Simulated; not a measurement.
# Ag2Be4Se4Y4, r2SCAN: a self-consistent calculation at fixed positions

Program: an electronic-structure code (development build), plane waves with its own PAW datasets. The cell is a stack of two films. It was generated, and needn't be a real material.

## Input

Lengths are in Å, energies in eV and positions fractional. Keys for the starting density, mixing and convergence are left out.

```yaml
crystal:
  lattice:
    - [4.376858, -0.020523, 0.093847]
    - [2.206202, -3.757411, -0.028433]
    - [0.366994, 0.340276, 17.184988]
  atoms:
    - { symbol: Ag, position: [0.610316, 0.465693, 0.129186] }
    - { symbol: Ag, position: [0.923706, 0.799084, 0.192663] }
    - { symbol: Be, position: [0.089677, 0.963975, 0.046592] }
    - { symbol: Be, position: [0.264912, 0.124134, 0.170719] }
    - { symbol: Be, position: [0.573471, 0.964905, 0.041713] }
    - { symbol: Be, position: [0.088659, 0.473352, 0.044887] }
    - { symbol: Se, position: [0.264225, 0.639415, 0.289376] }
    - { symbol: Se, position: [0.581669, 0.004167, 0.466397] }
    - { symbol: Se, position: [0.906989, 0.337683, 0.653688] }
    - { symbol: Se, position: [0.278633, 0.646987, 0.823717] }
    - { symbol: "Y", position: [0.901976, 0.318593, 0.382783] }
    - { symbol: "Y", position: [0.241156, 0.682127, 0.56254] }
    - { symbol: "Y", position: [0.566027, 0.997101, 0.747486] }
    - { symbol: "Y", position: [0.928647, 0.319488, 0.92018] }
kpoints:
  mp_grid: { grid: [5, 5, 1], shift: [0.5, 0.0, 0.0] }
magnetization:
  spin_polarized: false
scf:
  occupations: { method: fermi_dirac }
  lower_state_search: "off"
hamiltonian:
  pseudopotentials: { kind: paw }
  xc: r2scan
basis:
  ecutwfc: 500
```

## Result

- Free energy: -52942.9516 eV per cell, -3781.6394 eV per atom (its zero depends on the PAW datasets)
- Energy extrapolated to zero smearing: -52942.8410 eV per cell
- Valence electrons: 154
- k-points at the start of the run: 13
- Spin: not polarised

Electrons near each atom are the smooth valence density's integral over a sphere (radii in Å: Ag 1.40, Be 1.31, Se 1.40, Y 1.40). The spheres may overlap, only waves up to 11 Å⁻¹ are summed, and the values aren't ionic charges.

| Atom | Electrons |
|---|---|
| Ag 1 | 18.30 |
| Ag 2 | 18.53 |
| Be 3 | 2.06 |
| Be 4 | 1.71 |
| Be 5 | 1.94 |
| Be 6 | 2.11 |
| Se 7 | 15.43 |
| Se 8 | 15.21 |
| Se 9 | 15.20 |
| Se 10 | 15.25 |
| Y 11 | 8.77 |
| Y 12 | 8.79 |
| Y 13 | 8.88 |
| Y 14 | 8.86 |

Long-wave Fourier components of the smooth valence density, as its integral over the cell times exp(-iG·r), in electrons:

| h k l | d, Å | Re | Im |
|---|---|---|---|
| 0 0 1 | 17.163 | -3.76 | -13.2 |
| 0 0 2 | 8.581 | -21.5 | -11.9 |
| 0 0 3 | 5.721 | -25.2 | -2.22 |
| 0 0 4 | 4.291 | -12.7 | 10.8 |
| 1 1 0 | 3.795 | 21.0 | 6.49 |
| 1 0 0 | 3.759 | 4.20 | 5.64 |
| 0 1 0 | 3.745 | -19.3 | 13.0 |
| 1 1 1 | 3.718 | 29.8 | -9.97 |
| 1 0 1 | 3.717 | 10.2 | 0.34 |
| 1 1 -1 | 3.692 | -3.32 | 6.33 |
| 0 1 -1 | 3.690 | -30.3 | 0.41 |
| 1 0 -1 | 3.629 | -5.18 | 1.75 |
| 0 1 1 | 3.628 | 0.82 | 9.06 |
| 1 0 2 | 3.518 | 11.6 | 6.06 |

This state isn't known to be the ground state.
